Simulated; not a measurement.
# Ni3C3, HSE06: a self-consistent calculation at fixed positions

Program: an electronic-structure code (development build), plane waves with its own PAW datasets. The cell is a known structure type with other elements put in, at an estimated volume. It was generated, and needn't be a real material.

## Input

Lengths are in Å, energies in eV and positions fractional. Keys for the starting density, mixing and convergence are left out.

```yaml
crystal:
  lattice:
    - [3.915755, 2.260765, 0.854855]
    - [-3.915755, 2.260765, 0.854855]
    - [0.0, -4.521523, 0.854855]
  atoms:
    - { symbol: Ni, position: [0.00019, 0.26362, 0.00019] }
    - { symbol: Ni, position: [0.00019, 0.00019, 0.26362] }
    - { symbol: Ni, position: [0.26362, 0.00019, 0.00019] }
    - { symbol: C, position: [0.7288, 0.3916, 0.7288] }
    - { symbol: C, position: [0.7288, 0.7288, 0.3916] }
    - { symbol: C, position: [0.3916, 0.7288, 0.7288] }
kpoints:
  mp_grid: { grid: [5, 5, 5], shift: [0, 0, 0] }
magnetization:
  spin_polarized: false
scf:
  occupations: { method: fermi_dirac, width: 0.108 }
hamiltonian:
  pseudopotentials: { kind: paw }
  xc: hse06
basis:
  ecutwfc: 420
```

## Result

The hybrid ran on the mesh above. Its free energy and density were then corrected to a 7×7×7 mesh, by adding the change that a PBE run showed between the two meshes.

- Free energy: -18256.1016 eV per cell, -3042.6836 eV per atom (its zero depends on the PAW datasets)
- Valence electrons: 66
- k-points at the start of the run: 19
- Spin: not polarised

Electrons near each atom are the smooth valence density's integral over a sphere (radii in Å: Ni 1.38, C 1.06). The spheres may overlap, only waves up to 11 Å⁻¹ are summed, and the values aren't ionic charges.

| Atom | Electrons |
|---|---|
| Ni 1 | 19.87 |
| Ni 2 | 19.87 |
| Ni 3 | 19.87 |
| C 4 | 4.08 |
| C 5 | 4.08 |
| C 6 | 4.08 |

Long-wave Fourier components of the smooth valence density, as its integral over the cell times exp(-iG·r), in electrons:

| h k l | d, Å | Re | Im |
|---|---|---|---|
| 0 1 -1 | 3.916 | 12.4 | 0.00 |
| 1 0 -1 | 3.916 | 12.4 | 0.00 |
| 1 -1 0 | 3.916 | 12.4 | 0.00 |
| 0 1 0 | 2.399 | 21.2 | -9.61 |
| 1 0 0 | 2.399 | 21.2 | -9.61 |
| 0 0 1 | 2.399 | 21.2 | -9.61 |
| 1 1 -2 | 2.261 | -15.6 | -20.9 |
| 1 -2 1 | 2.261 | -15.6 | -20.9 |
| 2 -1 -1 | 2.261 | -15.6 | 20.9 |
| 1 1 -1 | 2.046 | -3.49 | -12.7 |
| 1 -1 1 | 2.046 | -3.49 | -12.7 |
| 1 -1 -1 | 2.046 | -3.49 | 12.7 |
| 0 2 -2 | 1.958 | -9.87 | 0.00 |
| 2 0 -2 | 1.958 | -9.87 | 0.00 |

This state isn't known to be the ground state.
